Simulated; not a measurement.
# SrFeO2, PBE with spin-orbit coupling: a self-consistent calculation at fixed positions

Program: an electronic-structure code (development build), plane waves with its own PAW datasets. The cell is strained, with displaced atoms. It was generated, and needn't be a real material.

## Input

Lengths are in Å, energies in eV and positions fractional. Keys for the starting density, mixing and convergence are left out.

```yaml
crystal:
  lattice:
    - [3.887157, -0.029277, -0.003625]
    - [-0.029277, 3.906557, 0.020586]
    - [-0.003156, 0.017923, 3.321631]
  atoms:
    - { symbol: Sr, position: [0.464185, 0.54084, 0.521431] }
    - { symbol: Fe, position: [0.948861, 0.032677, 0.028577], spin: 4, spin_axis: [-0.00095, 0.0054, 0.99998] }
    - { symbol: O, position: [0.53428, 0.986823, 0.014764] }
    - { symbol: O, position: [0.933881, 0.518164, 0.970752] }
kpoints:
  mp_grid: { grid: [5, 5, 5], shift: [0.5, 0.5, 0.0] }
magnetization:
  noncollinear: true
  spin_orbit: true
scf:
  occupations: { method: fermi_dirac }
hamiltonian:
  pseudopotentials: { kind: paw_fr }
  xc: pbe
basis:
  ecutwfc: 420
```

## Result

- Free energy: -9161.8709 eV per cell, -2290.4677 eV per atom (its zero depends on the PAW datasets)
- Energy extrapolated to zero smearing: -9161.8347 eV per cell
- Valence electrons: 38
- k-points at the start of the run: 125
- Spin: spinor wavefunctions
- Total spin moment of the cell: about (-3.0, -0.2, 0.1) μB

Electrons near each atom are the smooth valence density's integral over a sphere (radii in Å: Sr 1.40, Fe 1.40, O 0.95). The spheres may overlap, only waves up to 11 Å⁻¹ are summed, and the values aren't ionic charges. The spin moments are the program's own, under a smooth weight round each atom that overlaps its neighbours', so an atom can show some of a neighbour's spin and they needn't add up to the total.

| Atom | Electrons | Spin moment (x, y, z), μB |
|---|---|---|
| Sr 1 | 8.26 | 0.00, 0.00, 0.00 |
| Fe 2 | 16.76 | -2.58, -0.18, 0.10 |
| O 3 | 5.85 | -0.58, -0.04, 0.02 |
| O 4 | 5.72 | -0.34, -0.02, 0.01 |

Long-wave Fourier components of the smooth valence density, as its integral over the cell times exp(-iG·r), in electrons:

| h k l | d, Å | Re | Im |
|---|---|---|---|
| 0 1 0 | 3.906 | 6.64 | -0.05 |
| 1 0 0 | 3.887 | 5.96 | 5.87 |
| 0 0 1 | 3.321 | 15.9 | -0.98 |
| 1 -1 0 | 2.776 | 5.38 | 6.55 |
| 1 1 0 | 2.735 | 6.65 | 0.43 |
| 0 1 1 | 2.544 | 12.9 | -5.56 |
| 1 0 -1 | 2.527 | 12.2 | 7.59 |
| 1 0 1 | 2.523 | 13.2 | 5.22 |
| 0 1 -1 | 2.517 | 13.8 | 1.14 |
| 1 -1 -1 | 2.139 | -1.81 | 3.81 |
| 1 -1 1 | 2.121 | 0.31 | 1.25 |
| 1 1 1 | 2.118 | 0.14 | -0.92 |
| 1 1 -1 | 2.105 | -0.65 | 2.05 |
| 0 2 0 | 1.953 | 15.2 | -4.54 |

This state isn't known to be the ground state.
